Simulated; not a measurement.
# C3NH6, a composed functional: a self-consistent calculation at fixed positions

Program: an electronic-structure code (development build), plane waves with its own PAW datasets. The system is an isolated atom, molecule or cluster in a periodic box.

## Input

Lengths are in Å, energies in eV and positions fractional. Keys for the starting density, mixing and convergence are left out.

```yaml
crystal:
  lattice:
    - [12.340736, 0.0, 0.0]
    - [0.0, 13.32209, 0.0]
    - [0.0, 0.0, 13.105185]
  atoms:
    - { symbol: C, position: [0.487867983, 0.491651704, 0.501484961] }
    - { symbol: C, position: [0.432292929, 0.561229525, 0.548617645] }
    - { symbol: C, position: [0.52558366, 0.505263094, 0.389421149], spin: 1.0 }
    - { symbol: "N", position: [0.510553153, 0.39503146, 0.550399348] }
    - { symbol: H, position: [0.415149039, 0.630410952, 0.510832584] }
    - { symbol: H, position: [0.406114868, 0.549295262, 0.624681167] }
    - { symbol: H, position: [0.546798937, 0.585294621, 0.381092966] }
    - { symbol: H, position: [0.593885132, 0.460149708, 0.375318833] }
    - { symbol: H, position: [0.561997514, 0.413043863, 0.611100206] }
    - { symbol: H, position: [0.442790875, 0.369589048, 0.582963798] }
kpoints:
  mp_grid: { grid: [1, 1, 1], shift: [0.0, 0.0, 0.0] }
magnetization:
  spin_polarized: true
scf:
  occupations: { method: methfessel_paxton, width: 0.1041 }
hamiltonian:
  pseudopotentials: { kind: paw }
  xc: { exchange: { rpw86: 0.3, rpbe: 0.7 }, correlation: lyp }
basis:
  ecutwfc: 420
```

## Result

- Free energy: -1240.3889 eV per cell, -124.0389 eV per atom (its zero depends on the PAW datasets)
- Energy extrapolated to zero smearing: -1240.3889 eV per cell
- Valence electrons: 23
- k-points at the start of the run: 1
- Spin: collinear
- Total spin moment of the cell: about 1.0 μB

Electrons near each atom are the smooth valence density's integral over a sphere (radii in Å: C 1.06, N 1.02, H 0.66). The spheres may overlap, only waves up to 11 Å⁻¹ are summed, and the values aren't ionic charges. The spin moments are the program's own, from other spheres that don't overlap.

| Atom | Electrons | Spin moment, μB |
|---|---|---|
| C 1 | 4.70 | -0.03 |
| C 2 | 4.69 | 0.06 |
| C 3 | 4.21 | 0.14 |
| N 4 | 5.44 | 0.00 |
| H 5 | 0.90 | 0.00 |
| H 6 | 0.91 | 0.00 |
| H 7 | 0.86 | 0.00 |
| H 8 | 0.92 | 0.00 |
| H 9 | 0.92 | 0.00 |
| H 10 | 1.01 | 0.00 |

Long-wave Fourier components of the smooth valence density, as its integral over the cell times exp(-iG·r), in electrons:

| h k l | d, Å | Re | Im |
|---|---|---|---|
| 0 1 0 | 13.322 | -20.1 | -1.62 |
| 0 0 1 | 13.105 | -19.9 | 0.62 |
| 1 0 0 | 12.341 | -21.3 | -1.11 |
| 0 1 1 | 9.342 | 18.4 | 1.45 |
| 0 1 -1 | 9.342 | 16.2 | 1.56 |
| 1 1 0 | 9.053 | 19.8 | 2.66 |
| 1 -1 0 | 9.053 | 17.4 | -0.86 |
| 1 0 1 | 8.984 | 20.1 | 0.75 |
| 1 0 -1 | 8.984 | 16.8 | 1.76 |
| 1 1 1 | 7.449 | -19.7 | -2.32 |
| 1 1 -1 | 7.449 | -14.6 | -3.05 |
| 1 -1 1 | 7.449 | -15.3 | 0.19 |
| 1 -1 -1 | 7.449 | -14.5 | 1.00 |
| 0 2 0 | 6.661 | 13.0 | 1.98 |

This state isn't known to be the ground state.
